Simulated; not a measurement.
# Mn4Cr8S16, a composed functional +U: a self-consistent calculation at fixed positions

Program: an electronic-structure code (development build), plane waves with its own PAW datasets. The cell is a slab in vacuum. It was generated, and needn't be a real material.

## Input

Lengths are in Å, energies in eV and positions fractional. Keys for the starting density, mixing and convergence are left out.

```yaml
crystal:
  lattice:
    - [7.115962, 0.0, 0.0]
    - [-3.783472, -6.095677, 0.0]
    - [0.0, 0.0, 24.44113]
  atoms:
    - { symbol: Mn, position: [0.163323, 0.823128, 0.120432], spin: 4.5 }
    - { symbol: Mn, position: [0.523439, 0.489988, 0.360507], spin: 4.5 }
    - { symbol: Mn, position: [0.541922, 0.547227, 0.176542], spin: 4.5 }
    - { symbol: Mn, position: [0.891935, 0.215542, 0.418353], spin: 4.5 }
    - { symbol: Cr, position: [0.683969, 0.815021, 0.025161], spin: 3.0 }
    - { symbol: Cr, position: [0.020527, 0.512549, 0.273798], spin: 3.0 }
    - { symbol: Cr, position: [0.842825, 0.182148, 0.151159], spin: 3.0 }
    - { symbol: Cr, position: [0.172426, 0.836924, 0.388521], spin: 3.0 }
    - { symbol: Cr, position: [0.172736, 0.344353, 0.024748], spin: 3.0 }
    - { symbol: Cr, position: [0.513319, 0.029758, 0.274324], spin: 3.0 }
    - { symbol: Cr, position: [0.627529, 0.290186, 0.023171], spin: 3.0 }
    - { symbol: Cr, position: [0.987972, 0.021488, 0.258545], spin: 3.0 }
    - { symbol: S, position: [0.716315, 0.890056, 0.208864] }
    - { symbol: S, position: [0.05834, 0.571173, 0.452338] }
    - { symbol: S, position: [0.173382, 0.823855, 0.21355] }
    - { symbol: S, position: [0.522085, 0.530354, 0.461786] }
    - { symbol: S, position: [0.122274, 0.308178, 0.212038] }
    - { symbol: S, position: [0.506205, 0.965559, 0.448193] }
    - { symbol: S, position: [0.9875, 0.028144, 0.084998] }
    - { symbol: S, position: [0.338938, 0.684427, 0.319176] }
    - { symbol: S, position: [0.486138, 0.512961, 0.077094] }
    - { symbol: S, position: [0.831008, 0.144022, 0.313231] }
    - { symbol: S, position: [0.975103, 0.472187, 0.082246] }
    - { symbol: S, position: [0.359402, 0.125014, 0.328894] }
    - { symbol: S, position: [0.718243, 0.365622, 0.214263] }
    - { symbol: S, position: [0.027262, 0.991352, 0.45143] }
    - { symbol: S, position: [0.483121, 0.019049, 0.085907] }
    - { symbol: S, position: [0.874412, 0.700885, 0.328497] }
kpoints:
  mp_grid: { grid: [3, 3, 1], shift: [0.5, 0.0, 0.0] }
magnetization:
  spin_polarized: true
scf:
  occupations: { method: gaussian, width: 0.0102 }
hamiltonian:
  pseudopotentials: { kind: paw }
  xc: { exchange: b88, correlation: none }
  hubbard:
    projectors: atomic
    sites:
      - { species: Cr, l: d, u_eff: 6.53 }
      - { species: Mn, l: d, u_eff: 6.83 }
basis:
  ecutwfc: 420
```

## Result

- Free energy: -56528.7794 eV per cell, -2018.8850 eV per atom (its zero depends on the PAW datasets)
- Energy extrapolated to zero smearing: -56528.7789 eV per cell
- Valence electrons: 268
- k-points at the start of the run: 5
- Spin: collinear

Electrons near each atom are the smooth valence density's integral over a sphere (radii in Å: Mn 1.40, Cr 1.40, S 1.32). The spheres may overlap, only waves up to 11 Å⁻¹ are summed, and the values aren't ionic charges. The spin moments are the program's own, from other spheres that don't overlap.

| Atom | Electrons | Spin moment, μB |
|---|---|---|
| Mn 1 | 14.39 | 4.02 |
| Mn 2 | 14.04 | 4.27 |
| Mn 3 | 14.00 | 4.26 |
| Mn 4 | 13.96 | 4.29 |
| Cr 5 | 13.08 | 3.67 |
| Cr 6 | 13.56 | 3.16 |
| Cr 7 | 13.45 | 3.26 |
| Cr 8 | 13.52 | 3.17 |
| Cr 9 | 13.10 | 3.69 |
| Cr 10 | 13.79 | 2.91 |
| Cr 11 | 13.04 | 3.70 |
| Cr 12 | 13.98 | 2.87 |
| S 13 | 5.81 | -0.24 |
| S 14 | 5.26 | -0.56 |
| S 15 | 5.48 | -0.31 |
| S 16 | 4.92 | -0.96 |
| S 17 | 5.67 | -0.30 |
| S 18 | 5.07 | -0.80 |
| S 19 | 5.44 | -0.39 |
| S 20 | 5.51 | -0.32 |
| S 21 | 5.50 | -0.41 |
| S 22 | 5.65 | -0.31 |
| S 23 | 5.45 | -0.36 |
| S 24 | 5.68 | -0.28 |
| S 25 | 5.49 | -0.33 |
| S 26 | 5.13 | -0.71 |
| S 27 | 5.55 | -0.30 |
| S 28 | 5.52 | -0.33 |

Long-wave Fourier components of the smooth valence density, as the integral over the cell of the density times exp(-iG·r), in electrons:

| h k l | d, Å | Re | Im |
|---|---|---|---|
| 0 0 1 | 24.441 | 21.6 | -173 |
| 0 0 2 | 12.221 | -9.29 | -1.35 |
| 0 0 3 | 8.147 | 25.1 | -42.4 |
| 1 -1 0 | 6.244 | -8.27 | 10.9 |
| 0 0 4 | 6.110 | 10.8 | -10.6 |
| 0 1 0 | 6.096 | 5.86 | -8.91 |
| 1 -1 1 | 6.050 | 12.1 | 19.7 |
| 1 -1 -1 | 6.050 | 6.78 | -1.30 |
| 1 0 0 | 6.046 | 11.9 | 11.5 |
| 0 1 1 | 5.915 | -5.42 | -17.8 |
| 0 1 -1 | 5.915 | -3.32 | -1.73 |
| 1 0 1 | 5.869 | -3.66 | -1.84 |
| 1 0 -1 | 5.869 | -14.1 | 23.4 |
| 1 -1 2 | 5.560 | 17.7 | 1.41 |

This state isn't known to be the ground state.
